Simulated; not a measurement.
# Cl6HoC, r2SCAN: a self-consistent calculation at fixed positions

Program: an electronic-structure code (development build), plane waves with its own PAW datasets. The cell is a crystal's, with a point defect. It was generated, and needn't be a real material.

## Input

Lengths are in Å, energies in eV and positions fractional. Keys for the starting density, mixing and convergence are left out.

```yaml
crystal:
  lattice:
    - [7.223694, 0.046497, -0.017936]
    - [-3.571579, 6.163939, 0.056162]
    - [-0.010239, 0.031108, 4.076428]
  atoms:
    - { symbol: Cl, position: [0.44097, 0.320014, 0.33404] }
    - { symbol: Cl, position: [0.115239, 0.381376, 0.757947] }
    - { symbol: Cl, position: [0.678199, 0.092919, 0.231738] }
    - { symbol: Cl, position: [0.622022, 0.714466, 0.837109] }
    - { symbol: Cl, position: [0.896781, 0.566182, 0.26584] }
    - { symbol: Cl, position: [0.336404, 0.924179, 0.712721] }
    - { symbol: Ho, position: [0.312685, 0.629559, 0.283002] }
    - { symbol: C, position: [0.671577, 0.322313, 0.805955] }
kpoints:
  mp_grid: { grid: [3, 3, 5], shift: [0.5, 0.5, 0.0] }
magnetization:
  spin_polarized: false
scf:
  occupations: { method: fermi_dirac }
  lower_state_search: standard
hamiltonian:
  pseudopotentials: { kind: paw }
  xc: r2scan
basis:
  ecutwfc: 500
```

## Result

- Free energy: -18083.0806 eV per cell, -2260.3851 eV per atom (its zero depends on the PAW datasets)
- Energy extrapolated to zero smearing: -18082.8499 eV per cell
- Valence electrons: 67
- k-points at the start of the run: 23
- Spin: not polarised

Electrons near each atom are the smooth valence density's integral over a sphere (radii in Å: Cl 1.28, Ho 1.40, C 1.06). The spheres may overlap, only waves up to 11 Å⁻¹ are summed, and the values aren't ionic charges.

| Atom | Electrons |
|---|---|
| Cl 1 | 6.09 |
| Cl 2 | 6.26 |
| Cl 3 | 6.06 |
| Cl 4 | 6.15 |
| Cl 5 | 6.09 |
| Cl 6 | 6.17 |
| Ho 7 | 18.76 |
| C 8 | 2.77 |

Long-wave Fourier components of the smooth valence density, as its integral over the cell times exp(-iG·r), in electrons:

| h k l | d, Å | Re | Im |
|---|---|---|---|
| 1 0 0 | 6.274 | -14.8 | -12.1 |
| 1 -1 0 | 6.203 | -13.7 | 13.8 |
| 0 1 0 | 6.186 | -17.4 | 8.62 |
| 0 0 1 | 4.076 | -3.05 | -13.0 |
| 2 -1 0 | 3.612 | 11.9 | 1.76 |
| 1 1 0 | 3.602 | 6.26 | 4.86 |
| 1 -2 0 | 3.562 | 8.56 | -5.02 |
| 0 1 1 | 3.428 | 7.89 | 10.5 |
| 1 -1 -1 | 3.425 | -5.16 | -6.01 |
| 1 0 1 | 3.423 | -5.23 | 11.3 |
| 1 0 -1 | 3.413 | 7.71 | 1.80 |
| 1 -1 1 | 3.388 | 8.52 | 7.00 |
| 0 1 -1 | 3.380 | -4.10 | -10.2 |
| 2 0 0 | 3.137 | -10.5 | 7.17 |

This state isn't known to be the ground state.
